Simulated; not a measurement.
# MoOBr4, PBE with spin-orbit coupling: a self-consistent calculation at fixed positions

Program: an electronic-structure code (development build), plane waves with its own PAW datasets. The cell is a known structure type with other elements put in, at an estimated volume. It was generated, and needn't be a real material.

## Input

Lengths are in Å, energies in eV and positions fractional. Keys for the starting density, mixing and convergence are left out.

```yaml
crystal:
  lattice:
    - [0.0, 0.0, 4.127925]
    - [4.381077, -4.381077, 2.063963]
    - [4.381077, 4.381077, -2.063963]
  atoms:
    - { symbol: Mo, position: [0.0, 0.0, 0.0], spin: 2, spin_axis: [0.67086, 0.67086, -0.31605] }
    - { symbol: O, position: [0.545, 0.0, 0.0] }
    - { symbol: Br, position: [0.3373, 0.8085, 0.3253] }
    - { symbol: Br, position: [0.1458, 0.6747, 0.8085] }
    - { symbol: Br, position: [0.8205, 0.1915, 0.6747] }
    - { symbol: Br, position: [0.012, 0.3253, 0.1915] }
kpoints:
  mp_grid: { grid: [5, 3, 3], shift: [0.0, 0.5, 0.5] }
magnetization:
  noncollinear: true
  spin_orbit: true
scf:
  occupations: { method: fermi_dirac }
hamiltonian:
  pseudopotentials: { kind: paw_fr }
  xc: pbe
basis:
  ecutwfc: 420
```

## Result

- Free energy: -16660.4995 eV per cell, -2776.7499 eV per atom (its zero depends on the PAW datasets)
- Energy extrapolated to zero smearing: -16660.4951 eV per cell
- Valence electrons: 48
- k-points at the start of the run: 45
- Spin: spinor wavefunctions, with every site's spin moment under 0.01 μB

Electrons near each atom are the smooth valence density's integral over a sphere (radii in Å: Mo 1.40, O 0.95, Br 1.40). The spheres may overlap, only waves up to 11 Å⁻¹ are summed, and the values aren't ionic charges.

| Atom | Electrons |
|---|---|
| Mo 1 | 13.02 |
| O 2 | 5.59 |
| Br 3 | 6.12 |
| Br 4 | 6.12 |
| Br 5 | 6.12 |
| Br 6 | 6.12 |

Long-wave Fourier components of the smooth valence density, as its integral over the cell times exp(-iG·r), in electrons:

| h k l | d, Å | Re | Im |
|---|---|---|---|
| 0 0 1 | 6.196 | 16.3 | 0.00 |
| 0 1 0 | 6.196 | 16.3 | 0.00 |
| 0 1 1 | 4.381 | 12.2 | 0.00 |
| 0 1 -1 | 4.381 | 12.2 | 0.00 |
| 1 1 -1 | 3.734 | 10.3 | -1.79 |
| 1 0 -1 | 3.734 | 10.3 | -1.79 |
| 1 1 0 | 3.734 | 10.3 | -1.79 |
| 1 0 0 | 3.734 | 10.3 | -1.79 |
| 0 0 2 | 3.098 | 4.19 | 0.00 |
| 0 2 0 | 3.098 | 4.19 | 0.00 |
| 1 1 -2 | 2.842 | 2.29 | 1.62 |
| 1 2 -1 | 2.842 | -4.62 | 5.36 |
| 1 0 -2 | 2.842 | -4.62 | 5.36 |
| 1 2 0 | 2.842 | 2.29 | 1.62 |

This state isn't known to be the ground state.
